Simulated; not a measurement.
# Ge2Ca2Ni2, a composed functional: a self-consistent calculation at fixed positions

Program: an electronic-structure code (development build), plane waves with its own PAW datasets. The cell is a known structure type with other elements put in, at an estimated volume. It was generated, and needn't be a real material.

## Input

Lengths are in Å, energies in eV and positions fractional. Keys for the starting density, mixing and convergence are left out.

```yaml
crystal:
  lattice:
    - [4.19059474, 0.0, 0.0]
    - [0.0, 4.19059474, 0.0]
    - [0.0, 0.0, 7.11817663]
  atoms:
    - { symbol: Ge, position: [0.0, 0.5, 0.721], spin: 0.0 }
    - { symbol: Ge, position: [0.5, 0.0, 0.279], spin: 0.0 }
    - { symbol: Ca, position: [0.0, 0.5, 0.165], spin: 0.0 }
    - { symbol: Ca, position: [0.5, 0.0, 0.835], spin: 0.0 }
    - { symbol: Ni, position: [0.0, 0.0, 0.0], spin: 2.0 }
    - { symbol: Ni, position: [0.5, 0.5, 0.0], spin: 2.0 }
kpoints:
  mp_grid: { grid: [4, 4, 3], shift: [0, 0, 0] }
magnetization:
  spin_polarized: true
scf:
  occupations: { method: fermi_dirac }
hamiltonian:
  pseudopotentials: { kind: paw }
  xc:
    exchange: pbe
    correlation: pbe
    exx: { coeff: 0.37, omega: 0.339 }
basis:
  ecutwfc: 420
```

## Result

- Free energy: -23899.3487 eV per cell, -3983.2248 eV per atom (its zero depends on the PAW datasets)
- Energy extrapolated to zero smearing: -23899.3126 eV per cell
- Valence electrons: 84
- k-points at the start of the run: 12
- Spin: collinear
- Total spin moment of the cell: about 0.8 μB

Electrons near each atom are the smooth valence density's integral over a sphere (radii in Å: Ge 1.40, Ca 1.40, Ni 1.38). The spheres may overlap, only waves up to 11 Å⁻¹ are summed, and the values aren't ionic charges. The spin moments are the program's own, from other spheres that don't overlap.

| Atom | Electrons | Spin moment, μB |
|---|---|---|
| Ge 1 | 12.66 | -0.02 |
| Ge 2 | 12.66 | -0.02 |
| Ca 3 | 8.93 | -0.07 |
| Ca 4 | 8.93 | -0.07 |
| Ni 5 | 17.76 | 0.70 |
| Ni 6 | 17.76 | 0.70 |

Long-wave Fourier components of the smooth valence density, as its integral over the cell times exp(-iG·r), in electrons:

| h k l | d, Å | Re | Im |
|---|---|---|---|
| 0 0 1 | 7.118 | 38.3 | 0.00 |
| 0 1 1 | 3.611 | 0.00 | -9.80 |
| 0 1 -1 | 3.611 | 0.00 | 9.80 |
| 1 0 1 | 3.611 | 0.00 | 9.80 |
| 1 0 -1 | 3.611 | 0.00 | -9.80 |
| 0 0 2 | 3.559 | 3.67 | 0.00 |
| 1 1 0 | 2.963 | -2.91 | 0.00 |
| 1 -1 0 | 2.963 | -2.91 | 0.00 |
| 1 1 1 | 2.736 | 24.1 | 0.00 |
| 1 1 -1 | 2.736 | 24.1 | 0.00 |
| 1 -1 1 | 2.736 | 24.1 | 0.00 |
| 1 -1 -1 | 2.736 | 24.1 | 0.00 |
| 0 1 2 | 2.713 | 0.00 | 15.5 |
| 0 1 -2 | 2.713 | 0.00 | -15.5 |

This state isn't known to be the ground state.
